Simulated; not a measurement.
# Ag2K2F8, r2SCAN: a self-consistent calculation at fixed positions

Program: an electronic-structure code (development build), plane waves with its own PAW datasets. The cell is strained, with displaced atoms. It was generated, and needn't be a real material.

## Input

Lengths are in Å, energies in eV and positions fractional. Keys for the starting density, mixing and convergence are left out.

```yaml
crystal:
  lattice:
    - [0.032877, 5.558644, -0.060662]
    - [5.794981, 0.032877, 0.109814]
    - [2.805439, 2.855691, -5.743512]
  atoms:
    - { symbol: Ag, position: [0.488868, 0.993328, 0.012095] }
    - { symbol: Ag, position: [0.987063, 0.497899, 0.988904] }
    - { symbol: K, position: [0.251206, 0.240543, 0.499271] }
    - { symbol: K, position: [0.751602, 0.770269, 0.493826] }
    - { symbol: F, position: [0.763937, 0.275486, 0.771698] }
    - { symbol: F, position: [0.253299, 0.453517, 0.774745] }
    - { symbol: F, position: [0.457038, 0.952082, 0.780844] }
    - { symbol: F, position: [0.945029, 0.800361, 0.781819] }
    - { symbol: F, position: [0.707687, 0.561338, 0.242009] }
    - { symbol: F, position: [0.229284, 0.744102, 0.230922] }
    - { symbol: F, position: [0.064955, 0.248327, 0.228664] }
    - { symbol: F, position: [0.552551, 0.02714, 0.219064] }
kpoints:
  mp_grid: { grid: [4, 4, 3], shift: [0.0, 0.5, 0.0] }
magnetization:
  spin_polarized: false
scf:
  occupations: { method: fermi_dirac, width: 0.0276 }
  lower_state_search: "off"
hamiltonian:
  pseudopotentials: { kind: paw }
  xc: r2scan
basis:
  ecutwfc: 500
```

## Result

- Free energy: -24768.5474 eV per cell, -2064.0456 eV per atom (its zero depends on the PAW datasets)
- Energy extrapolated to zero smearing: -24768.5474 eV per cell
- Valence electrons: 112
- k-points at the start of the run: 24
- Spin: not polarised

Electrons near each atom are the smooth valence density's integral over a sphere (radii in Å: Ag 1.40, K 1.40, F 0.96). The spheres may overlap, only waves up to 11 Å⁻¹ are summed, and the values aren't ionic charges.

| Atom | Electrons |
|---|---|
| Ag 1 | 19.84 |
| Ag 2 | 19.03 |
| K 3 | 7.87 |
| K 4 | 7.87 |
| F 5 | 6.74 |
| F 6 | 6.84 |
| F 7 | 6.80 |
| F 8 | 6.73 |
| F 9 | 6.70 |
| F 10 | 6.84 |
| F 11 | 6.70 |
| F 12 | 6.88 |

Long-wave Fourier components of the smooth valence density, as the integral over the cell of the density times exp(-iG·r), in electrons:

| h k l | d, Å | Re | Im |
|---|---|---|---|
| 0 0 1 | 5.764 | 26.0 | -0.59 |
| 0 1 0 | 5.256 | 2.51 | 1.55 |
| 0 1 1 | 5.098 | 2.04 | -0.70 |
| 1 0 1 | 5.049 | -1.39 | 3.30 |
| 1 0 0 | 4.964 | -0.75 | 0.05 |
| 1 1 1 | 4.035 | -32.6 | -0.82 |
| 1 -1 0 | 3.986 | -29.2 | 0.75 |
| 1 -1 1 | 3.344 | -39.3 | -1.92 |
| 1 1 0 | 3.322 | -40.5 | -2.84 |
| 1 1 2 | 3.289 | -37.2 | -1.10 |
| 0 1 -1 | 3.259 | -1.46 | 1.81 |
| 1 -1 -1 | 3.216 | -39.1 | -0.15 |
| 1 0 2 | 3.193 | -0.79 | 4.65 |
| 0 1 2 | 3.147 | -0.73 | -4.92 |

This state isn't known to be the ground state.
